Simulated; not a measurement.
# O6Cr2, PBE: a self-consistent calculation at fixed positions

Program: an electronic-structure code (development build), plane waves with its own PAW datasets. The cell is strained, with displaced atoms. It was generated, and needn't be a real material.

## Input

Lengths are in Å, energies in eV and positions fractional. Keys for the starting density, mixing and convergence are left out.

```yaml
crystal:
  lattice:
    - [2.39380588, 4.32422447, 0.00293641]
    - [2.40819423, -4.33227703, 0.01158513]
    - [-0.01741433, 0.00580456, -5.78476224]
  atoms:
    - { symbol: O, position: [0.1351569, 0.4547455, 0.74068667] }
    - { symbol: O, position: [0.46078342, 0.1564227, 0.23529297] }
    - { symbol: Cr, position: [0.90234718, 0.09644543, 0.73291166] }
    - { symbol: Cr, position: [0.08800807, 0.89735979, 0.25479975] }
    - { symbol: O, position: [0.89112166, 0.91735253, 0.00365067] }
    - { symbol: O, position: [0.86762509, 0.88404132, 0.48672483] }
    - { symbol: O, position: [0.65544757, 0.20856514, 0.7556236] }
    - { symbol: O, position: [0.21013777, 0.65951181, 0.22748362] }
kpoints:
  mp_grid: { grid: [4, 4, 3], shift: [0.5, 0.0, 0.0] }
magnetization:
  spin_polarized: true
  magnetic_field: -86.29
scf:
  occupations: { method: fermi_dirac }
hamiltonian:
  pseudopotentials: { kind: paw }
  xc: pbe
basis:
  ecutwfc: 420
```

## Result

- Free energy: -10155.1566 eV per cell, -1269.3946 eV per atom (its zero depends on the PAW datasets)
- Energy extrapolated to zero smearing: -10155.1543 eV per cell
- Valence electrons: 64
- k-points at the start of the run: 24
- Spin: collinear, with every site's spin moment under 0.01 μB

Electrons near each atom are the smooth valence density's integral over a sphere (radii in Å: O 0.95, Cr 1.40). The spheres may overlap, only waves up to 11 Å⁻¹ are summed, and the values aren't ionic charges.

| Atom | Electrons |
|---|---|
| O 1 | 5.75 |
| O 2 | 5.62 |
| Cr 3 | 16.80 |
| Cr 4 | 16.50 |
| O 5 | 5.69 |
| O 6 | 5.80 |
| O 7 | 5.64 |
| O 8 | 5.64 |

Long-wave Fourier components of the smooth valence density, as its integral over the cell times exp(-iG·r), in electrons:

| h k l | d, Å | Re | Im |
|---|---|---|---|
| 0 0 1 | 5.785 | -0.41 | -0.63 |
| 1 -1 0 | 4.328 | 4.30 | 1.23 |
| 0 1 0 | 4.205 | 22.4 | -0.04 |
| 1 0 0 | 4.193 | 22.3 | 1.80 |
| 1 -1 1 | 3.469 | -25.5 | -2.12 |
| 1 -1 -1 | 3.462 | 22.9 | 0.23 |
| 0 1 -1 | 3.412 | -18.1 | 3.37 |
| 1 0 -1 | 3.402 | 15.4 | -4.51 |
| 0 1 1 | 3.391 | 17.4 | -3.86 |
| 1 0 1 | 3.388 | -17.6 | 1.78 |
| 0 0 2 | 2.892 | -25.9 | -3.03 |
| 1 -2 0 | 2.477 | 8.36 | -11.6 |
| 2 -1 0 | 2.470 | 6.27 | 14.4 |
| 1 -1 2 | 2.407 | 13.8 | 2.47 |

This state isn't known to be the ground state.
